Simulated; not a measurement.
# Ru3B2Zr, PBEsol +U: a self-consistent calculation at fixed positions

Program: an electronic-structure code (development build), plane waves with its own PAW datasets. The cell is disordered. It was generated, and needn't be a real material.

## Input

Lengths are in Å, energies in eV and positions fractional. Keys for the starting density, mixing and convergence are left out.

```yaml
crystal:
  lattice:
    - [3.79801, 1.032335, 0.351548]
    - [-0.146879, 4.825903, -0.071046]
    - [0.128415, 0.57497, 4.123088]
  atoms:
    - { symbol: Ru, position: [0.089036, 0.513167, 0.401145] }
    - { symbol: Ru, position: [0.687907, 0.232249, 0.261615] }
    - { symbol: Ru, position: [0.224221, 0.977641, 0.441471] }
    - { symbol: B, position: [0.387618, 0.202969, 0.890382] }
    - { symbol: B, position: [0.806309, 0.269409, 0.748129] }
    - { symbol: Zr, position: [0.53993, 0.715195, 0.922239] }
kpoints:
  mp_grid: { grid: [5, 4, 5], shift: [0.0, 0.5, 0.5] }
magnetization:
  spin_polarized: false
scf:
  occupations: { method: cold, width: 0.0326 }
  lower_state_search: "off"
hamiltonian:
  pseudopotentials: { kind: paw }
  xc: pbesol
  hubbard:
    projectors: all-electron-ortho-atomic
    sites: [{ species: Ru, l: d, u_eff: 3.36 }]
basis:
  ecutwfc: 420
```

## Result

- Free energy: -21870.7053 eV per cell, -3645.1176 eV per atom (its zero depends on the PAW datasets)
- Energy extrapolated to zero smearing: -21870.7053 eV per cell
- Valence electrons: 66
- k-points at the start of the run: 50
- Spin: not polarised

Electrons near each atom are the smooth valence density's integral over a sphere (radii in Å: Ru 1.40, B 1.15, Zr 1.40). The spheres may overlap, only waves up to 11 Å⁻¹ are summed, and the values aren't ionic charges.

| Atom | Electrons |
|---|---|
| Ru 1 | 15.70 |
| Ru 2 | 16.03 |
| Ru 3 | 15.85 |
| B 4 | 2.93 |
| B 5 | 3.27 |
| Zr 6 | 10.41 |

Eigenvalues of the Hubbard occupation matrices (for one spin):

- Ru 1 4d: 0.70 0.70 0.73 0.77 0.80
- Ru 2 4d: 0.66 0.69 0.72 0.74 0.82
- Ru 3 4d: 0.66 0.69 0.74 0.77 0.81

Long-wave Fourier components of the smooth valence density, as its integral over the cell times exp(-iG·r), in electrons:

| h k l | d, Å | Re | Im |
|---|---|---|---|
| 0 1 0 | 4.679 | -0.19 | -5.61 |
| 0 0 1 | 4.098 | -13.5 | -16.5 |
| 1 0 0 | 3.812 | -0.78 | -4.44 |
| 1 1 0 | 3.328 | 3.86 | -5.23 |
| 0 1 1 | 3.232 | -11.9 | 3.73 |
| 1 0 1 | 2.992 | -12.6 | 8.56 |
| 0 1 -1 | 2.954 | 7.10 | 2.22 |
| 1 1 1 | 2.843 | 9.17 | -5.37 |
| 1 -1 0 | 2.685 | -14.3 | -3.36 |
| 1 0 -1 | 2.626 | -12.8 | 15.3 |
| 1 1 -1 | 2.385 | -4.05 | 2.93 |
| 0 2 0 | 2.340 | 2.15 | -2.71 |
| 1 -1 1 | 2.288 | 3.26 | 17.3 |
| 1 2 0 | 2.219 | 15.4 | -15.4 |

This state isn't known to be the ground state.
